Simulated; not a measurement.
# Pb2Ni3S2, PBE: a self-consistent calculation at fixed positions

Program: an electronic-structure code (development build), plane waves with its own PAW datasets. The cell is strained, with displaced atoms. It was generated, and needn't be a real material.

## Input

Lengths are in Å, energies in eV and positions fractional. Keys for the starting density, mixing and convergence are left out.

```yaml
crystal:
  lattice:
    - [2.744594, -1.5348, -4.346345]
    - [-0.025818, 3.154509, -4.392172]
    - [2.762487, 1.515319, 4.36419]
  atoms:
    - { symbol: Pb, position: [0.992341, 0.00376, 0.99109] }
    - { symbol: Pb, position: [0.499174, 0.509534, 0.495444] }
    - { symbol: Ni, position: [0.494467, 0.99795, 0.495889], spin: 2, spin_axis: [0.87346, 0.15728, 0.46079] }
    - { symbol: Ni, position: [0.008621, 0.490857, 0.487278], spin: 2, spin_axis: [-0.19599, -0.32327, -0.92579] }
    - { symbol: Ni, position: [0.994212, 0.001198, 0.498682], spin: 2, spin_axis: [0.87346, 0.15728, 0.46079] }
    - { symbol: S, position: [0.286751, 0.289026, 0.857277] }
    - { symbol: S, position: [0.720235, 0.704408, 0.1447] }
kpoints:
  mp_grid: { grid: [4, 4, 4], shift: [0.5, 0.0, 0.5] }
magnetization:
  noncollinear: true
  spin_orbit: false
scf:
  occupations: { method: fermi_dirac, width: 0.0754 }
hamiltonian:
  pseudopotentials: { kind: paw }
  xc: pbe
basis:
  ecutwfc: 420
```

## Result

- Free energy: -43137.7405 eV per cell, -6162.5344 eV per atom (its zero depends on the PAW datasets)
- Energy extrapolated to zero smearing: -43137.7020 eV per cell
- Valence electrons: 94
- k-points at the start of the run: 32
- Spin: spinor wavefunctions, with every site's spin moment under 0.01 μB

Electrons near each atom are the smooth valence density's integral over a sphere (radii in Å: Pb 1.40, Ni 1.38, S 1.32). The spheres may overlap, only waves up to 11 Å⁻¹ are summed, and the values aren't ionic charges.

| Atom | Electrons |
|---|---|
| Pb 1 | 12.12 |
| Pb 2 | 12.16 |
| Ni 3 | 18.07 |
| Ni 4 | 18.04 |
| Ni 5 | 18.01 |
| S 6 | 5.50 |
| S 7 | 5.53 |

Long-wave Fourier components of the smooth valence density, as its integral over the cell times exp(-iG·r), in electrons:

| h k l | d, Å | Re | Im |
|---|---|---|---|
| 1 0 0 | 4.455 | 14.0 | -0.35 |
| 0 0 1 | 4.447 | -42.0 | -1.55 |
| 0 1 0 | 4.429 | 13.6 | -0.49 |
| 1 1 -1 | 4.367 | 14.0 | -0.67 |
| 0 1 -1 | 3.876 | -3.24 | -1.65 |
| 1 1 0 | 3.840 | -2.97 | -0.60 |
| 1 0 -1 | 3.779 | -2.89 | 1.53 |
| 1 0 1 | 2.753 | 3.30 | 0.71 |
| 1 -1 0 | 2.722 | 4.74 | 2.46 |
| 0 1 1 | 2.706 | 2.79 | 1.30 |
| 1 2 -1 | 2.703 | 4.48 | -0.66 |
| 1 1 -2 | 2.690 | 3.15 | 0.95 |
| 2 1 -1 | 2.681 | 4.35 | -3.62 |
| 1 -1 1 | 2.348 | 13.6 | -0.32 |

This state isn't known to be the ground state.
